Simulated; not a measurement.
# W2ZnSnSe4, PBE with spin-orbit coupling: a self-consistent calculation at fixed positions

Program: an electronic-structure code (development build), plane waves with its own PAW datasets. The cell is a known structure type with other elements put in, at an estimated volume. It was generated, and needn't be a real material.

## Input

Lengths are in Å, energies in eV and positions fractional. Keys for the starting density, mixing and convergence are left out.

```yaml
crystal:
  lattice:
    - [0.0, 5.740193, 0.0]
    - [5.740193, 0.0, 0.0]
    - [2.870097, 2.870097, -5.730264]
  atoms:
    - { symbol: W, position: [0.0, 0.0, 0.0], spin: 1, spin_axis: [0.0, 1.0, 0.0] }
    - { symbol: W, position: [0.75, 0.25, 0.5], spin: 1, spin_axis: [0.0, 1.0, 0.0] }
    - { symbol: Zn, position: [0.25, 0.75, 0.5] }
    - { symbol: Sn, position: [0.5, 0.5, 0.0] }
    - { symbol: Se, position: [0.37161, 0.88441, 0.74358] }
    - { symbol: Se, position: [0.11559, 0.11519, 0.25642] }
    - { symbol: Se, position: [0.88481, 0.37201, 0.74358] }
    - { symbol: Se, position: [0.62799, 0.62839, 0.25642] }
kpoints:
  mp_grid: { grid: [4, 4, 3], shift: [0.5, 0.5, 0.0] }
magnetization:
  noncollinear: true
  spin_orbit: true
scf:
  occupations: { method: methfessel_paxton, width: 0.0449 }
hamiltonian:
  pseudopotentials: { kind: paw_fr }
  xc: pbe
basis:
  ecutwfc: 420
```

## Result

- Free energy: -52037.0737 eV per cell, -6504.6342 eV per atom (its zero depends on the PAW datasets)
- Energy extrapolated to zero smearing: -52037.0739 eV per cell
- Valence electrons: 118
- k-points at the start of the run: 48
- Spin: spinor wavefunctions
- Total spin moment of the cell: about (1.1, 1.0, 0.1) μB

Electrons near each atom are the smooth valence density's integral over a sphere (radii in Å: W 1.40, Zn 1.40, Sn 1.40, Se 1.40). The spheres may overlap, only waves up to 11 Å⁻¹ are summed, and the values aren't ionic charges. The spin moments are the program's own, under a smooth weight round each atom that overlaps its neighbours', so an atom can show some of a neighbour's spin and they needn't add up to the total.

| Atom | Electrons | Spin moment (x, y, z), μB |
|---|---|---|
| W 1 | 12.46 | 0.34, 0.30, 0.03 |
| W 2 | 12.45 | 0.27, 0.28, 0.03 |
| Zn 3 | 11.31 | 0.02, 0.02, 0.00 |
| Sn 4 | 12.42 | 0.01, 0.01, 0.00 |
| Se 5 | 15.34 | 0.02, 0.02, 0.00 |
| Se 6 | 15.34 | 0.02, 0.02, 0.00 |
| Se 7 | 15.34 | 0.02, 0.01, 0.00 |
| Se 8 | 15.34 | 0.02, 0.02, 0.00 |

Long-wave Fourier components of the smooth valence density, as its integral over the cell times exp(-iG·r), in electrons:

| h k l | d, Å | Re | Im |
|---|---|---|---|
| 0 0 1 | 5.730 | -1.28 | 0.00 |
| 0 1 0 | 5.132 | 1.34 | -0.59 |
| 0 1 1 | 5.132 | 1.34 | 0.59 |
| 1 0 0 | 5.132 | 1.33 | 0.59 |
| 1 0 1 | 5.132 | 1.33 | -0.59 |
| 1 -1 0 | 4.059 | 0.51 | 0.00 |
| 1 1 1 | 4.059 | 0.51 | 0.00 |
| 1 1 2 | 3.312 | 33.9 | 46.0 |
| 1 -1 1 | 3.312 | 33.9 | -46.0 |
| 1 -1 -1 | 3.312 | 33.9 | 46.0 |
| 1 1 0 | 3.312 | 33.9 | -46.0 |
| 0 1 2 | 3.180 | -2.07 | 0.81 |
| 1 0 2 | 3.180 | -2.08 | -0.80 |
| 0 1 -1 | 3.180 | -2.07 | -0.81 |

This state isn't known to be the ground state.
